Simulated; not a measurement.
# Ce4O4Cd2Ir4, r2SCAN: a self-consistent calculation at fixed positions

Program: an electronic-structure code (development build), plane waves with its own PAW datasets. The cell is a known structure type with other elements put in, at an estimated volume. It was generated, and needn't be a real material.

## Input

Lengths are in Å, energies in eV and positions fractional. Keys for the starting density, mixing and convergence are left out.

```yaml
crystal:
  lattice:
    - [3.853391, 0.0, 0.0]
    - [0.0, 3.853391, 0.0]
    - [0.0, 0.0, 17.72706]
  atoms:
    - { symbol: Ce, position: [0.5, 0.0, 0.18464] }
    - { symbol: Ce, position: [0.5, 0.0, 0.68464] }
    - { symbol: Ce, position: [0.0, 0.5, 0.31536] }
    - { symbol: Ce, position: [0.0, 0.5, 0.81536] }
    - { symbol: O, position: [0.0, 0.0, 0.24891] }
    - { symbol: O, position: [0.5, 0.5, 0.74891] }
    - { symbol: O, position: [0.5, 0.5, 0.25109] }
    - { symbol: O, position: [0.0, 0.0, 0.75109] }
    - { symbol: Cd, position: [0.0, 0.0, 0.0] }
    - { symbol: Cd, position: [0.5, 0.5, 0.5] }
    - { symbol: Ir, position: [0.0, 0.5, 0.59314] }
    - { symbol: Ir, position: [0.0, 0.5, 0.09314] }
    - { symbol: Ir, position: [0.5, 0.0, 0.90686] }
    - { symbol: Ir, position: [0.5, 0.0, 0.40686] }
kpoints:
  mp_grid: { grid: [5, 5, 1], shift: [0.5, 0.5, 0.0] }
magnetization:
  spin_polarized: false
scf:
  occupations: { method: fermi_dirac }
  lower_state_search: standard
hamiltonian:
  pseudopotentials: { kind: paw }
  xc: r2scan
basis:
  ecutwfc: 500
```

## Result

- Free energy: -92971.9397 eV per cell, -6640.8528 eV per atom (its zero depends on the PAW datasets)
- Energy extrapolated to zero smearing: -92971.7826 eV per cell
- Valence electrons: 180
- k-points at the start of the run: 6
- Spin: not polarised

Electrons near each atom are the smooth valence density's integral over a sphere (radii in Å: Ce 1.40, O 0.95, Cd 1.40, Ir 1.40). The spheres may overlap, only waves up to 11 Å⁻¹ are summed, and the values aren't ionic charges.

| Atom | Electrons |
|---|---|
| Ce 1 | 9.48 |
| Ce 2 | 9.48 |
| Ce 3 | 9.48 |
| Ce 4 | 9.48 |
| O 5 | 5.82 |
| O 6 | 5.82 |
| O 7 | 5.82 |
| O 8 | 5.82 |
| Cd 9 | 19.10 |
| Cd 10 | 19.10 |
| Ir 11 | 15.92 |
| Ir 12 | 15.92 |
| Ir 13 | 15.92 |
| Ir 14 | 15.92 |

Long-wave Fourier components of the smooth valence density, as its integral over the cell times exp(-iG·r), in electrons:

| h k l | d, Å | Re | Im |
|---|---|---|---|
| 0 0 2 | 8.864 | 10.8 | 0.00 |
| 0 0 4 | 4.432 | 14.8 | 0.00 |
| 0 1 1 | 3.765 | 30.7 | 0.00 |
| 0 1 -1 | 3.765 | 30.7 | 0.00 |
| 1 0 1 | 3.765 | 30.7 | 0.00 |
| 1 0 -1 | 3.765 | 30.7 | 0.00 |
| 0 1 2 | 3.534 | 0.00 | 25.6 |
| 0 1 -2 | 3.534 | 0.00 | -25.6 |
| 1 0 2 | 3.534 | 0.00 | -25.6 |
| 1 0 -2 | 3.534 | 0.00 | 25.6 |
| 0 1 3 | 3.228 | 27.8 | 0.00 |
| 0 1 -3 | 3.228 | 27.8 | 0.00 |
| 1 0 3 | 3.228 | 27.8 | 0.00 |
| 1 0 -3 | 3.228 | 27.8 | 0.00 |

This state isn't known to be the ground state.
